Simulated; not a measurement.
# Zr2Zn4, a composed functional: a self-consistent calculation at fixed positions

Program: an electronic-structure code (development build), plane waves with its own PAW datasets. The cell is a known structure type with other elements put in, at an estimated volume. It was generated, and needn't be a real material.

## Input

Lengths are in Å, energies in eV and positions fractional. Keys for the starting density, mixing and convergence are left out.

```yaml
crystal:
  lattice:
    - [0.0, 3.642219, 3.642219]
    - [3.642219, 0.0, 3.642219]
    - [3.642219, 3.642219, 0.0]
  atoms:
    - { symbol: Zr, position: [0.0, 0.0, 0.0] }
    - { symbol: Zr, position: [0.25, 0.25, 0.25] }
    - { symbol: Zn, position: [0.625, 0.625, 0.625] }
    - { symbol: Zn, position: [0.125, 0.625, 0.625] }
    - { symbol: Zn, position: [0.625, 0.625, 0.125] }
    - { symbol: Zn, position: [0.625, 0.125, 0.625] }
kpoints:
  mp_grid: { grid: [4, 4, 4], shift: [0.0, 0.0, 0.0] }
magnetization:
  spin_polarized: false
scf:
  occupations: { method: fermi_dirac }
  lower_state_search: "off"
hamiltonian:
  pseudopotentials: { kind: paw }
  xc: { exchange: r2scan, correlation: pbe }
basis:
  ecutwfc: 500
```

## Result

- Free energy: -21691.2242 eV per cell, -3615.2040 eV per atom (its zero depends on the PAW datasets)
- Energy extrapolated to zero smearing: -21691.1211 eV per cell
- Valence electrons: 72
- k-points at the start of the run: 8
- Spin: not polarised

Electrons near each atom are the smooth valence density's integral over a sphere (radii in Å: Zr 1.40, Zn 1.40). The spheres may overlap, only waves up to 11 Å⁻¹ are summed, and the values aren't ionic charges.

| Atom | Electrons |
|---|---|
| Zr 1 | 10.03 |
| Zr 2 | 10.03 |
| Zn 3 | 11.62 |
| Zn 4 | 11.62 |
| Zn 5 | 11.62 |
| Zn 6 | 11.62 |

Long-wave Fourier components of the smooth valence density, as its integral over the cell times exp(-iG·r), in electrons:

| h k l | d, Å | Re | Im |
|---|---|---|---|
| 0 0 1 | 4.206 | -5.84 | 5.84 |
| 0 1 0 | 4.206 | -5.84 | 5.84 |
| 1 0 0 | 4.206 | -5.84 | 5.84 |
| 1 1 1 | 4.206 | -5.84 | -5.84 |
| 0 1 -1 | 2.575 | 9.48 | 0.00 |
| 1 0 -1 | 2.575 | 9.48 | 0.00 |
| 1 1 2 | 2.575 | 9.48 | 0.00 |
| 1 2 1 | 2.575 | 9.48 | 0.00 |
| 1 -1 0 | 2.575 | 9.48 | 0.00 |
| 2 1 1 | 2.575 | 9.48 | 0.00 |
| 0 1 2 | 2.196 | 13.5 | 13.5 |
| 0 2 1 | 2.196 | 13.5 | 13.5 |
| 1 0 2 | 2.196 | 13.5 | 13.5 |
| 1 1 -1 | 2.196 | 13.5 | -13.5 |

This state isn't known to be the ground state.
